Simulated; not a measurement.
# Br3NLi6, PBE: a self-consistent calculation at fixed positions

Program: an electronic-structure code (development build), plane waves with its own PAW datasets. The cell is strained, with displaced atoms. It was generated, and needn't be a real material.

## Input

Lengths are in Å, energies in eV and positions fractional. Keys for the starting density, mixing and convergence are left out.

```yaml
crystal:
  lattice:
    - [0.021756, 4.404668, 4.376861]
    - [4.414023, 0.041328, 4.357289]
    - [4.4575, 4.428573, -0.00215]
  atoms:
    - { symbol: Br, position: [0.000803, 0.001281, 0.993848] }
    - { symbol: Br, position: [0.755237, 0.755295, 0.741562] }
    - { symbol: Br, position: [0.247516, 0.250808, 0.256623] }
    - { symbol: "N", position: [0.494001, 0.507307, 0.492571] }
    - { symbol: Li, position: [0.317759, 0.685646, 0.317826] }
    - { symbol: Li, position: [0.309779, 0.691415, 0.682014] }
    - { symbol: Li, position: [0.681623, 0.316333, 0.674335] }
    - { symbol: Li, position: [0.676331, 0.313532, 0.316167] }
    - { symbol: Li, position: [0.317225, 0.314296, 0.683626] }
    - { symbol: Li, position: [0.681408, 0.674566, 0.316603] }
kpoints:
  mp_grid: { grid: [4, 4, 4], shift: [0.0, 0.5, 0.5] }
magnetization:
  spin_polarized: false
scf:
  occupations: { method: fermi_dirac, width: 0.1157 }
  lower_state_search: "off"
hamiltonian:
  pseudopotentials: { kind: paw }
  xc: pbe
basis:
  ecutwfc: 420
```

## Result

- Free energy: -9968.8380 eV per cell, -996.8838 eV per atom (its zero depends on the PAW datasets)
- Energy extrapolated to zero smearing: -9968.8380 eV per cell
- Valence electrons: 44
- k-points at the start of the run: 32
- Spin: not polarised

Electrons near each atom are the smooth valence density's integral over a sphere (radii in Å: Br 1.40, N 1.02, Li 1.40). The spheres may overlap, only waves up to 11 Å⁻¹ are summed, and the values aren't ionic charges.

| Atom | Electrons |
|---|---|
| Br 1 | 6.11 |
| Br 2 | 6.07 |
| Br 3 | 6.07 |
| N 4 | 5.35 |
| Li 5 | 4.14 |
| Li 6 | 3.70 |
| Li 7 | 3.82 |
| Li 8 | 3.76 |
| Li 9 | 3.85 |
| Li 10 | 4.11 |

Long-wave Fourier components of the smooth valence density, as its integral over the cell times exp(-iG·r), in electrons:

| h k l | d, Å | Re | Im |
|---|---|---|---|
| 0 0 1 | 5.103 | -6.04 | -0.09 |
| 1 1 1 | 5.099 | -5.48 | -0.24 |
| 1 0 0 | 5.066 | -5.20 | -0.32 |
| 0 1 0 | 5.036 | -5.13 | 0.16 |
| 0 1 1 | 4.425 | 5.81 | 0.55 |
| 1 0 1 | 4.396 | 6.03 | 0.75 |
| 1 1 0 | 4.368 | 6.02 | 0.15 |
| 1 1 2 | 3.142 | 12.4 | 0.38 |
| 1 0 -1 | 3.116 | 12.1 | -0.46 |
| 2 1 1 | 3.105 | 12.2 | 0.30 |
| 1 2 1 | 3.101 | 11.9 | -0.40 |
| 1 -1 0 | 3.095 | 11.8 | 0.12 |
| 0 1 -1 | 3.092 | 12.0 | -0.76 |
| 0 1 2 | 2.677 | -0.56 | -0.14 |

This state isn't known to be the ground state.
